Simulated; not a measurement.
# Rh8Ta4, r2SCAN: a self-consistent calculation at fixed positions

Program: an electronic-structure code (development build), plane waves with its own PAW datasets. The cell is a known structure type with other elements put in, then strained and with its atoms displaced. It was generated, and needn't be a real material.

## Input

Lengths are in Å, energies in eV and positions fractional. Keys for the starting density, mixing and convergence are left out.

```yaml
crystal:
  lattice:
    - [6.22667, 0.101461, 0.042742]
    - [0.05972, 3.634188, -0.101217]
    - [0.049, -0.197139, 7.104182]
  atoms:
    - { symbol: Rh, position: [0.77239, 0.245304, 0.634106] }
    - { symbol: Rh, position: [0.715081, 0.775568, 0.134147] }
    - { symbol: Rh, position: [0.285316, 0.242661, 0.878958] }
    - { symbol: Rh, position: [0.231371, 0.718832, 0.362169] }
    - { symbol: Ta, position: [0.021982, 0.255851, 0.168723] }
    - { symbol: Ta, position: [0.474764, 0.767287, 0.657577] }
    - { symbol: Ta, position: [0.511426, 0.215666, 0.324081] }
    - { symbol: Ta, position: [0.963007, 0.776749, 0.84422] }
    - { symbol: Rh, position: [0.148395, 0.255221, 0.56432] }
    - { symbol: Rh, position: [0.351595, 0.718341, 0.062522] }
    - { symbol: Rh, position: [0.65873, 0.239226, 0.945864] }
    - { symbol: Rh, position: [0.858183, 0.770042, 0.444737] }
kpoints:
  mp_grid: { grid: [3, 5, 3], shift: [0.5, 0.5, 0.5] }
magnetization:
  spin_polarized: false
scf:
  occupations: { method: gaussian, width: 0.0179 }
  lower_state_search: "off"
hamiltonian:
  pseudopotentials: { kind: paw }
  xc: r2scan
basis:
  ecutwfc: 500
```

## Result

- Free energy: -91093.5594 eV per cell, -7591.1300 eV per atom (its zero depends on the PAW datasets)
- Energy extrapolated to zero smearing: -91093.5586 eV per cell
- Valence electrons: 188
- k-points at the start of the run: 23
- Spin: not polarised

Electrons near each atom are the smooth valence density's integral over a sphere (radii in Å: Rh 1.40, Ta 1.40). The spheres may overlap, only waves up to 11 Å⁻¹ are summed, and the values aren't ionic charges.

| Atom | Electrons |
|---|---|
| Rh 1 | 17.42 |
| Rh 2 | 17.54 |
| Rh 3 | 17.39 |
| Rh 4 | 17.48 |
| Ta 5 | 11.49 |
| Ta 6 | 11.46 |
| Ta 7 | 11.63 |
| Ta 8 | 11.47 |
| Rh 9 | 17.06 |
| Rh 10 | 17.44 |
| Rh 11 | 17.35 |
| Rh 12 | 17.18 |

Long-wave Fourier components of the smooth valence density, as its integral over the cell times exp(-iG·r), in electrons:

| h k l | d, Å | Re | Im |
|---|---|---|---|
| 0 0 1 | 7.095 | 1.84 | -2.20 |
| 1 0 0 | 6.224 | -1.65 | 0.21 |
| 1 0 1 | 4.714 | -20.3 | 2.33 |
| 1 0 -1 | 4.644 | -15.2 | -0.49 |
| 0 1 0 | 3.628 | 3.72 | -0.68 |
| 0 0 2 | 3.548 | 16.7 | -2.30 |
| 0 1 -1 | 3.306 | -25.7 | -3.31 |
| 1 1 0 | 3.181 | -0.68 | 7.21 |
| 0 1 1 | 3.160 | 25.1 | 0.62 |
| 2 0 0 | 3.112 | -28.7 | 3.67 |
| 1 0 2 | 3.102 | 16.5 | 1.56 |
| 1 -1 0 | 3.090 | -0.42 | 8.34 |
| 1 0 -2 | 3.062 | -14.2 | -1.16 |
| 1 1 -1 | 2.949 | 0.17 | 0.06 |

This state isn't known to be the ground state.
